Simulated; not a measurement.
# B2Ru3Er, PBE: a self-consistent calculation at fixed positions

Program: an electronic-structure code (development build), plane waves with its own PAW datasets. The cell is disordered. It was generated, and needn't be a real material.

## Input

Lengths are in Å, energies in eV and positions fractional. Keys for the starting density, mixing and convergence are left out.

```yaml
crystal:
  lattice:
    - [4.646709, 0.979292, -0.15619]
    - [-0.676999, 4.187055, 0.396087]
    - [-0.442127, 0.766275, 4.235437]
  atoms:
    - { symbol: B, position: [0.209056, 0.072498, 0.142446] }
    - { symbol: B, position: [0.774728, 0.699783, 0.389758] }
    - { symbol: Ru, position: [0.47292, 0.883234, 0.846144] }
    - { symbol: Ru, position: [0.691537, 0.274493, 0.118912] }
    - { symbol: Ru, position: [0.979081, 0.730364, 0.849253] }
    - { symbol: Er, position: [0.297793, 0.503312, 0.447753] }
kpoints:
  mp_grid: { grid: [4, 5, 4], shift: [0.5, 0.5, 0.5] }
magnetization:
  spin_polarized: false
scf:
  occupations: { method: fermi_dirac }
  lower_state_search: "off"
hamiltonian:
  pseudopotentials: { kind: paw }
  xc: pbe
basis:
  ecutwfc: 420
```

## Result

- Free energy: -30030.6797 eV per cell, -5005.1133 eV per atom (its zero depends on the PAW datasets)
- Energy extrapolated to zero smearing: -30030.4049 eV per cell
- Valence electrons: 76
- k-points at the start of the run: 40
- Spin: not polarised

Electrons near each atom are the smooth valence density's integral over a sphere (radii in Å: B 1.15, Ru 1.40, Er 1.40). The spheres may overlap, only waves up to 11 Å⁻¹ are summed, and the values aren't ionic charges.

| Atom | Electrons |
|---|---|
| B 1 | 2.65 |
| B 2 | 2.68 |
| Ru 3 | 15.54 |
| Ru 4 | 15.22 |
| Ru 5 | 15.44 |
| Er 6 | 20.48 |

Long-wave Fourier components of the smooth valence density, as its integral over the cell times exp(-iG·r), in electrons:

| h k l | d, Å | Re | Im |
|---|---|---|---|
| 1 0 0 | 4.716 | -9.03 | -5.82 |
| 0 0 1 | 4.126 | 6.13 | 3.17 |
| 0 1 0 | 4.077 | -10.5 | 9.44 |
| 0 1 1 | 3.434 | -2.48 | 11.5 |
| 1 0 -1 | 3.295 | -0.19 | 15.2 |
| 1 1 0 | 3.204 | 4.17 | 16.7 |
| 1 -1 0 | 2.977 | -10.4 | 3.03 |
| 1 0 1 | 2.945 | 3.35 | 20.8 |
| 1 -1 -1 | 2.818 | -17.6 | -15.2 |
| 1 1 1 | 2.736 | 1.78 | -23.1 |
| 0 1 -1 | 2.556 | 31.2 | -7.98 |
| 1 1 -1 | 2.365 | -4.53 | 1.57 |
| 2 0 0 | 2.358 | -2.79 | 6.20 |
| 2 0 -1 | 2.155 | 16.6 | -24.1 |

This state isn't known to be the ground state.
